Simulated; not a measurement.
# Sc2CaF8Hf, a composed functional: a self-consistent calculation at fixed positions

Program: an electronic-structure code (development build), plane waves with its own PAW datasets. The cell is disordered. It was generated, and needn't be a real material.

## Input

Lengths are in Å, energies in eV and positions fractional. Keys for the starting density, mixing and convergence are left out.

```yaml
crystal:
  lattice:
    - [6.636143, -1.010019, -0.132456]
    - [-1.047703, 5.144921, -0.207858]
    - [-0.362082, -0.232445, 4.619187]
  atoms:
    - { symbol: Sc, position: [0.154023, 0.196002, 0.479251] }
    - { symbol: Ca, position: [0.134633, 0.66056, 0.108491] }
    - { symbol: F, position: [0.459437, 0.327958, 0.18945] }
    - { symbol: F, position: [0.815009, 0.029148, 0.646318] }
    - { symbol: F, position: [0.920243, 0.892612, 0.890561] }
    - { symbol: F, position: [0.84487, 0.25779, 0.915671] }
    - { symbol: F, position: [0.107615, 0.755283, 0.613828] }
    - { symbol: F, position: [0.712115, 0.385633, 0.154535] }
    - { symbol: F, position: [0.894136, 0.755522, 0.413447] }
    - { symbol: F, position: [0.22819, 0.263514, 0.994065] }
    - { symbol: Hf, position: [0.633003, 0.904471, 0.166778] }
    - { symbol: Sc, position: [0.636206, 0.47302, 0.670283] }
kpoints:
  mp_grid: { grid: [3, 4, 4], shift: [0.0, 0.5, 0.0] }
magnetization:
  spin_polarized: false
scf:
  occupations: { method: gaussian, width: 0.1088 }
  lower_state_search: "off"
hamiltonian:
  pseudopotentials: { kind: paw }
  xc: { exchange: { rpbe: 0.54, slater: 0.46 }, correlation: lda }
basis:
  ecutwfc: 420
```

## Result

- Free energy: -28177.7199 eV per cell, -2348.1433 eV per atom (its zero depends on the PAW datasets)
- Energy extrapolated to zero smearing: -28177.6821 eV per cell
- Valence electrons: 114
- k-points at the start of the run: 24
- Spin: not polarised

Electrons near each atom are the smooth valence density's integral over a sphere (radii in Å: Sc 1.40, Ca 1.40, F 0.96, Hf 1.40). The spheres may overlap, only waves up to 11 Å⁻¹ are summed, and the values aren't ionic charges.

| Atom | Electrons |
|---|---|
| Sc 1 | 9.39 |
| Ca 2 | 8.57 |
| F 3 | 6.80 |
| F 4 | 6.86 |
| F 5 | 6.81 |
| F 6 | 6.84 |
| F 7 | 6.79 |
| F 8 | 6.82 |
| F 9 | 6.84 |
| F 10 | 6.77 |
| Hf 11 | 23.69 |
| Sc 12 | 9.40 |

Long-wave Fourier components of the smooth valence density, as its integral over the cell times exp(-iG·r), in electrons:

| h k l | d, Å | Re | Im |
|---|---|---|---|
| 1 0 0 | 6.258 | 4.64 | 23.1 |
| 0 1 0 | 4.904 | 11.4 | 2.59 |
| 1 -1 0 | 4.760 | 12.3 | 4.71 |
| 0 0 1 | 4.592 | 12.8 | -14.5 |
| 1 0 -1 | 3.939 | -12.4 | -11.6 |
| 0 1 -1 | 3.554 | -4.20 | 0.39 |
| 1 0 1 | 3.504 | -5.38 | 23.6 |
| 1 1 0 | 3.332 | -4.19 | 17.8 |
| 1 -1 1 | 3.329 | -1.78 | 17.0 |
| 1 -1 -1 | 3.281 | -17.2 | 6.88 |
| 2 -1 0 | 3.198 | -10.6 | -11.5 |
| 0 1 1 | 3.181 | 6.60 | -8.30 |
| 2 0 0 | 3.129 | -11.5 | -23.1 |
| 1 1 -1 | 2.897 | -11.1 | -18.6 |

This state isn't known to be the ground state.
